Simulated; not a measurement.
# Zr4Cr8, PBE: a self-consistent calculation at fixed positions

Program: an electronic-structure code (development build), plane waves with its own PAW datasets. The cell is a crystal's, with a point defect. It was generated, and needn't be a real material.

## Input

Lengths are in Å, energies in eV and positions fractional. Keys for the starting density, mixing and convergence are left out.

```yaml
crystal:
  lattice:
    - [-3.75032, 7.310886, 3.531765]
    - [3.642255, -0.004347, 3.432393]
    - [3.614137, 3.575466, 0.02377]
  atoms:
    - { symbol: Zr, position: [0.997793, 0.990619, 0.995518] }
    - { symbol: Zr, position: [0.501441, 0.489224, 0.00447] }
    - { symbol: Cr, position: [0.127753, 0.371429, 0.264214], spin: 3.0 }
    - { symbol: Zr, position: [0.620584, 0.877201, 0.25012] }
    - { symbol: Zr, position: [0.315892, 0.946048, 0.624891] }
    - { symbol: Cr, position: [0.809874, 0.442715, 0.607402], spin: 3.0 }
    - { symbol: Cr, position: [0.054603, 0.700418, 0.62391], spin: 3.0 }
    - { symbol: Cr, position: [0.561369, 0.179779, 0.625848], spin: 3.0 }
    - { symbol: Cr, position: [0.317843, 0.918723, 0.119799], spin: 3.0 }
    - { symbol: Cr, position: [0.816495, 0.43203, 0.114531], spin: 3.0 }
    - { symbol: Cr, position: [0.314527, 0.439366, 0.636292], spin: 3.0 }
    - { symbol: Cr, position: [0.8205, 0.958693, 0.622254], spin: 3.0 }
kpoints:
  mp_grid: { grid: [2, 4, 5], shift: [0.0, 0.0, 0.5] }
magnetization:
  spin_polarized: true
scf:
  occupations: { method: fermi_dirac, width: 0.1079 }
hamiltonian:
  pseudopotentials: { kind: paw }
  xc: pbe
basis:
  ecutwfc: 420
```

## Result

- Free energy: -43754.6290 eV per cell, -3646.2191 eV per atom (its zero depends on the PAW datasets)
- Energy extrapolated to zero smearing: -43754.4036 eV per cell
- Valence electrons: 160
- k-points at the start of the run: 22
- Spin: collinear
- Total spin moment of the cell: about 0.6 μB

Electrons near each atom are the smooth valence density's integral over a sphere (radii in Å: Zr 1.40, Cr 1.40). The spheres may overlap, only waves up to 11 Å⁻¹ are summed, and the values aren't ionic charges. The spin moments are the program's own, from other spheres that don't overlap.

| Atom | Electrons | Spin moment, μB |
|---|---|---|
| Zr 1 | 10.13 | -0.07 |
| Zr 2 | 10.24 | -0.04 |
| Cr 3 | 13.16 | 2.02 |
| Zr 4 | 10.21 | 0.01 |
| Zr 5 | 10.84 | -0.02 |
| Cr 6 | 13.73 | -0.03 |
| Cr 7 | 13.65 | -0.70 |
| Cr 8 | 13.85 | 0.07 |
| Cr 9 | 13.84 | -0.19 |
| Cr 10 | 13.74 | 0.07 |
| Cr 11 | 13.81 | -0.33 |
| Cr 12 | 13.73 | -0.07 |

Long-wave Fourier components of the smooth valence density, as the integral over the cell of the density times exp(-iG·r), in electrons:

| h k l | d, Å | Re | Im |
|---|---|---|---|
| 1 0 0 | 8.380 | 2.31 | 0.92 |
| 0 1 1 | 4.352 | 0.68 | 4.51 |
| 1 0 1 | 4.296 | -5.78 | -3.43 |
| 2 0 0 | 4.190 | -10.5 | 13.2 |
| 0 1 0 | 4.171 | -3.36 | -3.66 |
| 1 -1 0 | 4.111 | -14.2 | -10.0 |
| 1 1 1 | 4.110 | -17.4 | -12.7 |
| 0 0 1 | 4.072 | -14.0 | 10.5 |
| 1 -1 -1 | 3.654 | -5.64 | -4.75 |
| 2 0 1 | 3.615 | -4.93 | 4.34 |
| 1 1 0 | 3.445 | -1.20 | 3.89 |
| 2 -1 0 | 3.346 | 6.47 | -2.67 |
| 2 1 1 | 3.260 | -1.15 | 4.39 |
| 1 0 -1 | 3.245 | 1.74 | -1.46 |

This state isn't known to be the ground state.
